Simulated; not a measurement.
# Ge2Zr2Se2, PBE: a self-consistent calculation at fixed positions

Program: an electronic-structure code (development build), plane waves with its own PAW datasets. The cell is strained, with displaced atoms. It was generated, and needn't be a real material.

## Input

Lengths are in Å, energies in eV and positions fractional. Keys for the starting density, mixing and convergence are left out.

```yaml
crystal:
  lattice:
    - [3.726548, -3.0e-06, 0.001446]
    - [-3.0e-06, 3.733155, 0.001595]
    - [0.00323, 0.003562, 8.323852]
  atoms:
    - { symbol: Ge, position: [0.091923, 0.996005, 0.998073] }
    - { symbol: Ge, position: [0.496693, 0.548092, 0.995444] }
    - { symbol: Zr, position: [0.083665, 0.531812, 0.256611] }
    - { symbol: Zr, position: [0.571368, 0.994916, 0.767661] }
    - { symbol: Se, position: [0.997885, 0.413645, 0.612036] }
    - { symbol: Se, position: [0.527502, 0.026682, 0.333279] }
kpoints:
  mp_grid: { grid: [5, 5, 2], shift: [0.5, 0.0, 0.0] }
magnetization:
  spin_polarized: false
scf:
  occupations: { method: fermi_dirac }
  lower_state_search: "off"
hamiltonian:
  pseudopotentials: { kind: paw }
  xc: pbe
basis:
  ecutwfc: 420
```

## Result

- Free energy: -27899.9950 eV per cell, -4649.9992 eV per atom (its zero depends on the PAW datasets)
- Energy extrapolated to zero smearing: -27899.9821 eV per cell
- Valence electrons: 84
- k-points at the start of the run: 26
- Spin: not polarised

Electrons near each atom are the smooth valence density's integral over a sphere (radii in Å: Ge 1.40, Zr 1.40, Se 1.40). The spheres may overlap, only waves up to 11 Å⁻¹ are summed, and the values aren't ionic charges.

| Atom | Electrons |
|---|---|
| Ge 1 | 13.45 |
| Ge 2 | 13.47 |
| Zr 3 | 10.15 |
| Zr 4 | 10.16 |
| Se 5 | 15.12 |
| Se 6 | 15.25 |

Long-wave Fourier components of the smooth valence density, as its integral over the cell times exp(-iG·r), in electrons:

| h k l | d, Å | Re | Im |
|---|---|---|---|
| 0 0 1 | 8.324 | 8.11 | -2.81 |
| 0 0 2 | 4.162 | 2.49 | 1.77 |
| 0 1 0 | 3.733 | 2.23 | -3.23 |
| 1 0 0 | 3.727 | -1.84 | -4.39 |
| 0 1 1 | 3.407 | 6.69 | 5.57 |
| 0 1 -1 | 3.405 | 0.08 | 12.4 |
| 1 0 1 | 3.402 | -10.4 | -0.94 |
| 1 0 -1 | 3.400 | -1.15 | -12.2 |
| 0 1 2 | 2.780 | -10.2 | 20.0 |
| 0 1 -2 | 2.778 | -1.96 | -16.4 |
| 1 0 2 | 2.777 | 3.81 | -25.9 |
| 1 0 -2 | 2.775 | 6.91 | 14.5 |
| 0 0 3 | 2.775 | 32.7 | 10.3 |
| 1 -1 0 | 2.637 | -11.8 | 6.77 |

This state isn't known to be the ground state.
